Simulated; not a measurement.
# TmCu5, r2SCAN: a self-consistent calculation at fixed positions

Program: an electronic-structure code (development build), plane waves with its own PAW datasets. The cell is strained, with displaced atoms. It was generated, and needn't be a real material.

## Input

Lengths are in Å, energies in eV and positions fractional. Keys for the starting density, mixing and convergence are left out.

```yaml
crystal:
  lattice:
    - [-0.050603, 3.312881, 3.3792]
    - [3.339925, -0.03668, 3.365277]
    - [3.347987, 3.307021, -0.044743]
  atoms:
    - { symbol: Tm, position: [0.996617, 0.006841, 0.019645] }
    - { symbol: Cu, position: [0.621174, 0.577762, 0.621442] }
    - { symbol: Cu, position: [0.159829, 0.541457, 0.646379] }
    - { symbol: Cu, position: [0.611456, 0.673262, 0.118303] }
    - { symbol: Cu, position: [0.586976, 0.134826, 0.661927] }
    - { symbol: Cu, position: [0.24, 0.191691, 0.332897] }
kpoints:
  mp_grid: { grid: [5, 5, 5], shift: [0.5, 0.5, 0.0] }
magnetization:
  spin_polarized: false
scf:
  occupations: { method: fermi_dirac }
  lower_state_search: standard
hamiltonian:
  pseudopotentials: { kind: paw }
  xc: r2scan
basis:
  ecutwfc: 500
```

## Result

- Free energy: -46076.8038 eV per cell, -7679.4673 eV per atom (its zero depends on the PAW datasets)
- Energy extrapolated to zero smearing: -46076.6323 eV per cell
- Valence electrons: 118
- k-points at the start of the run: 63
- Spin: not polarised

Electrons near each atom are the smooth valence density's integral over a sphere (radii in Å: Tm 1.40, Cu 1.40). The spheres may overlap, only waves up to 11 Å⁻¹ are summed, and the values aren't ionic charges.

| Atom | Electrons |
|---|---|
| Tm 1 | 21.18 |
| Cu 2 | 19.32 |
| Cu 3 | 19.42 |
| Cu 4 | 19.16 |
| Cu 5 | 19.60 |
| Cu 6 | 18.68 |

Long-wave Fourier components of the smooth valence density, as the integral over the cell of the density times exp(-iG·r), in electrons:

| h k l | d, Å | Re | Im |
|---|---|---|---|
| 1 0 0 | 3.911 | -10.1 | 0.56 |
| 0 0 1 | 3.901 | -8.18 | 10.6 |
| 0 1 0 | 3.890 | -2.86 | -1.93 |
| 1 1 1 | 3.833 | -8.32 | -5.09 |
| 1 1 0 | 3.394 | -2.98 | -6.60 |
| 0 1 1 | 3.369 | 20.5 | 0.33 |
| 1 0 1 | 3.328 | 7.07 | 4.01 |
| 1 0 -1 | 2.412 | 22.9 | 15.6 |
| 0 1 -1 | 2.387 | 19.4 | 24.7 |
| 1 -1 0 | 2.383 | 28.3 | 3.32 |
| 1 2 1 | 2.370 | 23.8 | -2.89 |
| 2 1 1 | 2.365 | 26.8 | -4.84 |
| 1 1 2 | 2.353 | 23.8 | -16.9 |
| 1 1 -1 | 2.054 | 38.5 | -18.3 |

This state isn't known to be the ground state. Spin polarisation was switched off, and a magnetic state may lie much lower.
